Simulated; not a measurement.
# MgCd2H4, PBE0: a self-consistent calculation at fixed positions

Program: an electronic-structure code (development build), plane waves with its own PAW datasets. The cell is a known structure type with other elements put in, at an estimated volume. It was generated, and needn't be a real material.

## Input

Lengths are in Å, energies in eV and positions fractional. Keys for the starting density, mixing and convergence are left out.

```yaml
crystal:
  lattice:
    - [0.0, 3.690051, 0.0]
    - [3.690051, 0.0, 0.0]
    - [1.845025, 1.845025, -6.213367]
  atoms:
    - { symbol: Mg, position: [0.0, 0.0, 0.0] }
    - { symbol: Cd, position: [0.3513, 0.3513, 0.2974] }
    - { symbol: Cd, position: [0.6487, 0.6487, 0.7026] }
    - { symbol: H, position: [0.1472, 0.1472, 0.7056] }
    - { symbol: H, position: [0.8528, 0.8528, 0.2944] }
    - { symbol: H, position: [0.5, 0.0, 0.0] }
    - { symbol: H, position: [0.0, 0.5, 0.0] }
kpoints:
  mp_grid: { grid: [3, 3, 2], shift: [0, 0, 0] }
magnetization:
  spin_polarized: false
scf:
  occupations: { method: cold, width: 0.0917 }
hamiltonian:
  pseudopotentials: { kind: paw }
  xc: pbe0
basis:
  ecutwfc: 420
```

## Result

The hybrid ran on the mesh above. Its free energy and density were then corrected to a 5×5×3 mesh, by adding the change that a PBE run showed between the two meshes.

- Free energy: -18499.5053 eV per cell, -2642.7865 eV per atom (its zero depends on the PAW datasets)
- Valence electrons: 54
- k-points at the start of the run: 8
- Spin: not polarised

Electrons near each atom are the smooth valence density's integral over a sphere (radii in Å: Mg 1.40, Cd 1.40, H 0.66). The spheres may overlap, only waves up to 11 Å⁻¹ are summed, and the values aren't ionic charges.

| Atom | Electrons |
|---|---|
| Mg 1 | 9.38 |
| Cd 2 | 18.55 |
| Cd 3 | 18.55 |
| H 4 | 0.61 |
| H 5 | 0.61 |
| H 6 | 0.67 |
| H 7 | 0.67 |

Long-wave Fourier components of the smooth valence density, as its integral over the cell times exp(-iG·r), in electrons:

| h k l | d, Å | Re | Im |
|---|---|---|---|
| 0 0 1 | 6.213 | -0.15 | 0.00 |
| 0 1 1 | 3.537 | -9.07 | 0.00 |
| 1 0 1 | 3.537 | -9.07 | 0.00 |
| 0 1 0 | 3.537 | -9.08 | 0.00 |
| 1 0 0 | 3.537 | -9.08 | 0.00 |
| 0 0 2 | 3.107 | -15.4 | 0.00 |
| 0 1 2 | 2.755 | 29.4 | 0.00 |
| 0 1 -1 | 2.755 | 29.5 | 0.00 |
| 1 0 2 | 2.755 | 29.4 | 0.00 |
| 1 0 -1 | 2.755 | 29.5 | 0.00 |
| 1 -1 0 | 2.609 | 30.9 | 0.00 |
| 1 1 1 | 2.609 | 30.9 | 0.00 |
| 1 1 2 | 2.406 | -1.85 | 0.00 |
| 1 -1 1 | 2.406 | -1.83 | 0.00 |

This state isn't known to be the ground state.
